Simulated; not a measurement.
# Ta2I4O2Pd3LuB, PBEsol: a self-consistent calculation at fixed positions

Program: an electronic-structure code (development build), plane waves with its own PAW datasets. The cell is a stack of two films. It was generated, and needn't be a real material.

## Input

Lengths are in Å, energies in eV and positions fractional. Keys for the starting density, mixing and convergence are left out.

```yaml
crystal:
  lattice:
    - [4.009935, -0.01399, -0.0388]
    - [0.023311, -6.429736, 0.037191]
    - [-0.110844, -0.063765, 11.100627]
  atoms:
    - { symbol: Ta, position: [0.674997, 0.82848, 0.358264] }
    - { symbol: Ta, position: [0.664112, 0.406323, 0.357263] }
    - { symbol: I, position: [0.68235, 0.126372, 0.54481] }
    - { symbol: I, position: [0.675906, 0.108249, 0.169643] }
    - { symbol: I, position: [0.685395, 0.618439, 0.570863] }
    - { symbol: I, position: [0.691411, 0.623669, 0.138] }
    - { symbol: O, position: [0.205279, 0.820854, 0.352036] }
    - { symbol: O, position: [0.184367, 0.410537, 0.363966] }
    - { symbol: Pd, position: [0.391724, 0.628292, 0.777224] }
    - { symbol: Pd, position: [0.906574, 0.37108, 0.893191] }
    - { symbol: Pd, position: [0.871611, 0.886452, 0.890277] }
    - { symbol: Lu, position: [0.395984, 0.128393, 0.77573] }
    - { symbol: B, position: [0.873612, 0.635445, 0.786219] }
kpoints:
  mp_grid: { grid: [5, 3, 2], shift: [0.0, 0.5, 0.0] }
magnetization:
  spin_polarized: false
scf:
  occupations: { method: fermi_dirac }
  lower_state_search: "off"
hamiltonian:
  pseudopotentials: { kind: paw }
  xc: pbesol
basis:
  ecutwfc: 420
```

## Result

- Free energy: -85949.4416 eV per cell, -6611.4955 eV per atom (its zero depends on the PAW datasets)
- Energy extrapolated to zero smearing: -85949.3578 eV per cell
- Valence electrons: 188
- k-points at the start of the run: 16
- Spin: not polarised

Electrons near each atom are the smooth valence density's integral over a sphere (radii in Å: Ta 1.40, I 1.40, O 0.95, Pd 1.40, Lu 1.40, B 1.15). The spheres may overlap, only waves up to 11 Å⁻¹ are summed, and the values aren't ionic charges.

| Atom | Electrons |
|---|---|
| Ta 1 | 11.59 |
| Ta 2 | 11.52 |
| I 3 | 15.29 |
| I 4 | 15.18 |
| I 5 | 15.32 |
| I 6 | 15.17 |
| O 7 | 5.68 |
| O 8 | 5.67 |
| Pd 9 | 17.65 |
| Pd 10 | 17.28 |
| Pd 11 | 17.34 |
| Lu 12 | 22.85 |
| B 13 | 3.25 |

Long-wave Fourier components of the smooth valence density, as its integral over the cell times exp(-iG·r), in electrons:

| h k l | d, Å | Re | Im |
|---|---|---|---|
| 0 0 1 | 11.098 | -0.01 | 22.2 |
| 0 1 0 | 6.429 | -2.10 | 2.44 |
| 0 1 1 | 5.591 | 9.57 | 3.09 |
| 0 0 2 | 5.549 | -26.9 | 30.2 |
| 0 1 -1 | 5.535 | -2.45 | -5.60 |
| 0 1 2 | 4.225 | -3.65 | 0.54 |
| 0 1 -2 | 4.177 | -5.02 | 1.94 |
| 1 0 0 | 4.009 | -28.8 | 48.9 |
| 1 0 -1 | 3.795 | -3.17 | 2.25 |
| 1 0 1 | 3.747 | 39.9 | -3.83 |
| 0 0 3 | 3.700 | -38.5 | -2.67 |
| 1 1 0 | 3.413 | -10.3 | 0.84 |
| 1 -1 0 | 3.391 | 0.12 | -3.50 |
| 1 0 -2 | 3.281 | 5.61 | 5.73 |

This state isn't known to be the ground state.
